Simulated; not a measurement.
# Mg2Ti4O8, BLYP: a self-consistent calculation at fixed positions

Program: an electronic-structure code (development build), plane waves with its own PAW datasets. The cell is a known structure type with other elements put in, at an estimated volume. It was generated, and needn't be a real material.

## Input

Lengths are in Å, energies in eV and positions fractional. Keys for the starting density, mixing and convergence are left out.

```yaml
crystal:
  lattice:
    - [0.0, 4.24285625, 4.24285625]
    - [4.24285625, 0.0, 4.24285625]
    - [4.24285625, 4.24285625, 0.0]
  atoms:
    - { symbol: Mg, position: [0.125, 0.125, 0.125] }
    - { symbol: Mg, position: [0.875, 0.875, 0.875] }
    - { symbol: Ti, position: [0.5, 0.5, 0.5] }
    - { symbol: Ti, position: [0.0, 0.5, 0.5] }
    - { symbol: Ti, position: [0.5, 0.5, 0.0] }
    - { symbol: Ti, position: [0.5, 0.0, 0.5] }
    - { symbol: O, position: [0.2617, 0.2617, 0.2617] }
    - { symbol: O, position: [0.2851, 0.7383, 0.7383] }
    - { symbol: O, position: [0.2617, 0.2617, 0.7149] }
    - { symbol: O, position: [0.7383, 0.2851, 0.7383] }
    - { symbol: O, position: [0.7149, 0.2617, 0.2617] }
    - { symbol: O, position: [0.7383, 0.7383, 0.7383] }
    - { symbol: O, position: [0.2617, 0.7149, 0.2617] }
    - { symbol: O, position: [0.7383, 0.7383, 0.2851] }
kpoints:
  mp_grid: { grid: [4, 4, 4], shift: [0.0, 0.0, 0.0] }
magnetization:
  spin_polarized: false
scf:
  occupations: { method: gaussian, width: 0.0618 }
  lower_state_search: "off"
hamiltonian:
  pseudopotentials: { kind: paw }
  xc: blyp
basis:
  ecutwfc: 420
```

## Result

- Free energy: -18453.5968 eV per cell, -1318.1141 eV per atom (its zero depends on the PAW datasets)
- Energy extrapolated to zero smearing: -18453.5896 eV per cell
- Valence electrons: 116
- k-points at the start of the run: 8
- Spin: not polarised

Electrons near each atom are the smooth valence density's integral over a sphere (radii in Å: Mg 1.40, Ti 1.40, O 0.95). The spheres may overlap, only waves up to 11 Å⁻¹ are summed, and the values aren't ionic charges.

| Atom | Electrons |
|---|---|
| Mg 1 | 9.59 |
| Mg 2 | 9.59 |
| Ti 3 | 11.72 |
| Ti 4 | 11.72 |
| Ti 5 | 11.72 |
| Ti 6 | 11.72 |
| O 7 | 5.81 |
| O 8 | 5.81 |
| O 9 | 5.81 |
| O 10 | 5.81 |
| O 11 | 5.81 |
| O 12 | 5.81 |
| O 13 | 5.81 |
| O 14 | 5.81 |

Long-wave Fourier components of the smooth valence density, as its integral over the cell times exp(-iG·r), in electrons:

| h k l | d, Å | Re | Im |
|---|---|---|---|
| 0 0 1 | 4.899 | -12.1 | 0.00 |
| 0 1 0 | 4.899 | -12.1 | 0.00 |
| 1 0 0 | 4.899 | -12.1 | 0.00 |
| 1 1 1 | 4.899 | 12.1 | 0.00 |
| 1 2 1 | 3.000 | -14.8 | 0.00 |
| 2 1 1 | 3.000 | -14.8 | 0.00 |
| 0 1 -1 | 3.000 | 14.8 | 0.00 |
| 1 0 -1 | 3.000 | 14.8 | 0.00 |
| 1 1 2 | 3.000 | -14.8 | 0.00 |
| 1 -1 0 | 3.000 | 14.8 | 0.00 |
| 1 1 -1 | 2.558 | 21.0 | 0.00 |
| 1 2 0 | 2.558 | -21.0 | 0.00 |
| 1 2 2 | 2.558 | -21.0 | 0.00 |
| 2 1 0 | 2.558 | -21.0 | 0.00 |

This state isn't known to be the ground state.
